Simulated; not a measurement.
# Se4Li2Nb2Be4S4, a composed functional: a self-consistent calculation at fixed positions

Program: an electronic-structure code (development build), plane waves with its own PAW datasets. The cell is a stack of two films. It was generated, and needn't be a real material.

## Input

Lengths are in Å, energies in eV and positions fractional. Keys for the starting density, mixing and convergence are left out.

```yaml
crystal:
  lattice:
    - [3.446117, -0.021379, -0.016409]
    - [1.741572, -3.052709, -0.031017]
    - [-0.120634, 0.193652, 25.310808]
  atoms:
    - { symbol: Se, position: [0.003457, 0.770858, 0.438345] }
    - { symbol: Se, position: [0.300711, 0.159689, 0.170304] }
    - { symbol: Se, position: [0.988428, 0.77883, 0.043533] }
    - { symbol: Se, position: [0.345711, 0.065058, 0.300307] }
    - { symbol: Li, position: [0.634289, 0.448152, 0.373485] }
    - { symbol: Li, position: [0.664954, 0.484535, 0.099469] }
    - { symbol: Nb, position: [0.664462, 0.474598, 0.498191] }
    - { symbol: Nb, position: [0.570817, 0.454906, 0.237203] }
    - { symbol: Be, position: [0.582504, 0.302163, 0.590262] }
    - { symbol: Be, position: [0.889909, 0.65508, 0.70204] }
    - { symbol: Be, position: [0.232435, 0.944216, 0.80796] }
    - { symbol: Be, position: [0.582783, 0.302342, 0.914371] }
    - { symbol: S, position: [0.90746, 0.634518, 0.620959] }
    - { symbol: S, position: [0.293873, 0.961313, 0.722945] }
    - { symbol: S, position: [0.616948, 0.29459, 0.834581] }
    - { symbol: S, position: [0.951468, 0.600272, 0.949094] }
kpoints:
  mp_grid: { grid: [6, 6, 1], shift: [0.0, 0.5, 0.0] }
magnetization:
  spin_polarized: false
scf:
  occupations: { method: fermi_dirac, width: 0.0295 }
  lower_state_search: "off"
hamiltonian:
  pseudopotentials: { kind: paw }
  xc: { exchange: rpw86, correlation: lyp }
basis:
  ecutwfc: 420
```

## Result

- Free energy: -35660.9072 eV per cell, -2228.8067 eV per atom (its zero depends on the PAW datasets)
- Energy extrapolated to zero smearing: -35660.8992 eV per cell
- Valence electrons: 128
- k-points at the start of the run: 18
- Spin: not polarised

Electrons near each atom are the smooth valence density's integral over a sphere (radii in Å: Se 1.40, Li 1.40, Nb 1.40, Be 1.31, S 1.32). The spheres may overlap, only waves up to 11 Å⁻¹ are summed, and the values aren't ionic charges.

| Atom | Electrons |
|---|---|
| Se 1 | 15.42 |
| Se 2 | 15.29 |
| Se 3 | 14.92 |
| Se 4 | 15.36 |
| Li 5 | 2.82 |
| Li 6 | 3.05 |
| Nb 7 | 11.38 |
| Nb 8 | 11.50 |
| Be 9 | 2.16 |
| Be 10 | 2.65 |
| Be 11 | 2.35 |
| Be 12 | 2.28 |
| S 13 | 5.59 |
| S 14 | 5.67 |
| S 15 | 5.66 |
| S 16 | 5.43 |

Long-wave Fourier components of the smooth valence density, as its integral over the cell times exp(-iG·r), in electrons:

| h k l | d, Å | Re | Im |
|---|---|---|---|
| 0 0 1 | 25.308 | -4.73 | -33.5 |
| 0 0 2 | 12.654 | 0.00 | -1.82 |
| 0 0 3 | 8.436 | -8.06 | -3.02 |
| 0 0 4 | 6.327 | 18.7 | 6.42 |
| 0 0 5 | 5.062 | -2.60 | -21.9 |
| 0 0 6 | 4.218 | 5.19 | 6.57 |
| 0 0 7 | 3.615 | 7.38 | -24.2 |
| 0 0 8 | 3.163 | -21.1 | -8.96 |
| 0 1 0 | 3.042 | 0.18 | 5.36 |
| 0 1 -1 | 3.025 | 12.9 | 3.67 |
| 0 1 1 | 3.014 | -3.16 | -9.91 |
| 1 1 0 | 3.014 | -5.64 | 5.05 |
| 1 1 -1 | 2.998 | -2.81 | -1.59 |
| 1 1 1 | 2.987 | -8.69 | 14.7 |

This state isn't known to be the ground state.
